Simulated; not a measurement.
# AuLi3, PBEsol: a self-consistent calculation at fixed positions

Program: an electronic-structure code (development build), plane waves with its own PAW datasets. The cell is a known structure type with other elements put in, at an estimated volume. It was generated, and needn't be a real material.

## Input

Lengths are in Å, energies in eV and positions fractional. Keys for the starting density, mixing and convergence are left out.

```yaml
crystal:
  lattice:
    - [0.0, 3.124889, 3.124889]
    - [3.124889, 0.0, 3.124889]
    - [3.124889, 3.124889, 0.0]
  atoms:
    - { symbol: Au, position: [0.0, 0.0, 0.0] }
    - { symbol: Li, position: [0.5, 0.5, 0.5] }
    - { symbol: Li, position: [0.25, 0.25, 0.25] }
    - { symbol: Li, position: [0.75, 0.75, 0.75] }
kpoints:
  mp_grid: { grid: [5, 5, 5], shift: [0.0, 0.0, 0.0] }
magnetization:
  spin_polarized: false
scf:
  occupations: { method: fermi_dirac }
  lower_state_search: "off"
hamiltonian:
  pseudopotentials: { kind: paw }
  xc: pbesol
basis:
  ecutwfc: 420
```

## Result

- Free energy: -13617.6085 eV per cell, -3404.4021 eV per atom (its zero depends on the PAW datasets)
- Energy extrapolated to zero smearing: -13617.5898 eV per cell
- Valence electrons: 28
- k-points at the start of the run: 10
- Spin: not polarised

Electrons near each atom are the smooth valence density's integral over a sphere (radii in Å: Au 1.40, Li 1.40). The spheres may overlap, only waves up to 11 Å⁻¹ are summed, and the values aren't ionic charges.

| Atom | Electrons |
|---|---|
| Au 1 | 17.81 |
| Li 2 | 2.63 |
| Li 3 | 2.84 |
| Li 4 | 2.84 |

Long-wave Fourier components of the smooth valence density, as its integral over the cell times exp(-iG·r), in electrons:

| h k l | d, Å | Re | Im |
|---|---|---|---|
| 0 0 1 | 3.608 | 11.5 | 0.00 |
| 0 1 0 | 3.608 | 11.5 | 0.00 |
| 1 0 0 | 3.608 | 11.5 | 0.00 |
| 1 1 1 | 3.608 | 11.5 | 0.00 |
| 0 1 1 | 3.125 | 10.2 | 0.00 |
| 1 0 1 | 3.125 | 10.2 | 0.00 |
| 1 1 0 | 3.125 | 10.2 | 0.00 |
| 0 1 -1 | 2.210 | 12.9 | 0.00 |
| 1 0 -1 | 2.210 | 12.9 | 0.00 |
| 1 1 2 | 2.210 | 12.9 | 0.00 |
| 1 2 1 | 2.210 | 12.9 | 0.00 |
| 1 -1 0 | 2.210 | 12.9 | 0.00 |
| 2 1 1 | 2.210 | 12.9 | 0.00 |
| 0 1 2 | 1.884 | 4.86 | 0.00 |

This state isn't known to be the ground state.
